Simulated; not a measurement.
# W2O4, r2SCAN +U with spin-orbit coupling: a self-consistent calculation at fixed positions

Program: an electronic-structure code (development build), plane waves with its own PAW datasets. The cell is a known structure type with other elements put in, at an estimated volume. It was generated, and needn't be a real material.

## Input

Lengths are in Å, energies in eV and positions fractional. Keys for the starting density, mixing and convergence are left out.

```yaml
crystal:
  lattice:
    - [4.68696654, 0.0, 0.0]
    - [0.0, 4.68696654, 0.0]
    - [0.0, 0.0, 3.08098531]
  atoms:
    - { symbol: W, position: [0.0, 0.0, 0.0] }
    - { symbol: W, position: [0.5, 0.5, 0.5] }
    - { symbol: O, position: [0.304, 0.304, 0.0] }
    - { symbol: O, position: [0.696, 0.696, 0.0] }
    - { symbol: O, position: [0.804, 0.196, 0.5] }
    - { symbol: O, position: [0.196, 0.804, 0.5] }
kpoints:
  mp_grid: { grid: [4, 4, 6], shift: [0.5, 0.5, 0.0] }
magnetization:
  noncollinear: true
  spin_orbit: true
scf:
  occupations: { method: gaussian, width: 0.0177 }
hamiltonian:
  pseudopotentials: { kind: paw_fr }
  xc: r2scan
  hubbard:
    projectors: all-electron-ortho-atomic
    sites: [{ species: W, l: d, u_eff: 1.82 }]
basis:
  ecutwfc: 500
```

## Result

- Free energy: -23016.5721 eV per cell, -3836.0954 eV per atom (its zero depends on the PAW datasets)
- Energy extrapolated to zero smearing: -23016.5719 eV per cell
- Valence electrons: 52
- k-points at the start of the run: 12
- Spin: spinor wavefunctions, with every site's spin moment under 0.01 μB

Electrons near each atom are the smooth valence density's integral over a sphere (radii in Å: W 1.40, O 0.95). The spheres may overlap, only waves up to 11 Å⁻¹ are summed, and the values aren't ionic charges.

| Atom | Electrons |
|---|---|
| W 1 | 12.91 |
| W 2 | 12.91 |
| O 3 | 5.86 |
| O 4 | 5.86 |
| O 5 | 5.86 |
| O 6 | 5.86 |

Eigenvalues of the Hubbard occupation matrices (spin and orbital together):

- W 1 5d: 0.25 0.25 0.31 0.31 0.33 0.33 0.49 0.49 0.66 0.66
- W 2 5d: 0.25 0.25 0.31 0.31 0.33 0.33 0.49 0.49 0.66 0.66

Long-wave Fourier components of the smooth valence density, as its integral over the cell times exp(-iG·r), in electrons:

| h k l | d, Å | Re | Im |
|---|---|---|---|
| 1 1 0 | 3.314 | 18.0 | 0.00 |
| 1 -1 0 | 3.314 | 18.0 | 0.00 |
| 0 1 1 | 2.575 | 6.77 | 0.00 |
| 0 1 -1 | 2.575 | 6.77 | 0.00 |
| 1 0 1 | 2.575 | 6.77 | 0.00 |
| 1 0 -1 | 2.575 | 6.77 | 0.00 |
| 0 2 0 | 2.344 | -0.91 | 0.00 |
| 2 0 0 | 2.344 | -0.91 | 0.00 |
| 1 1 1 | 2.256 | -12.5 | 0.00 |
| 1 1 -1 | 2.256 | -12.5 | 0.00 |
| 1 -1 1 | 2.256 | 12.5 | 0.00 |
| 1 -1 -1 | 2.256 | 12.5 | 0.00 |
| 1 2 0 | 2.096 | 7.83 | 0.00 |
| 1 -2 0 | 2.096 | -7.83 | 0.00 |

A later search on this cell and these settings reached a state 207 meV per atom lower, so the state above isn't the ground state.
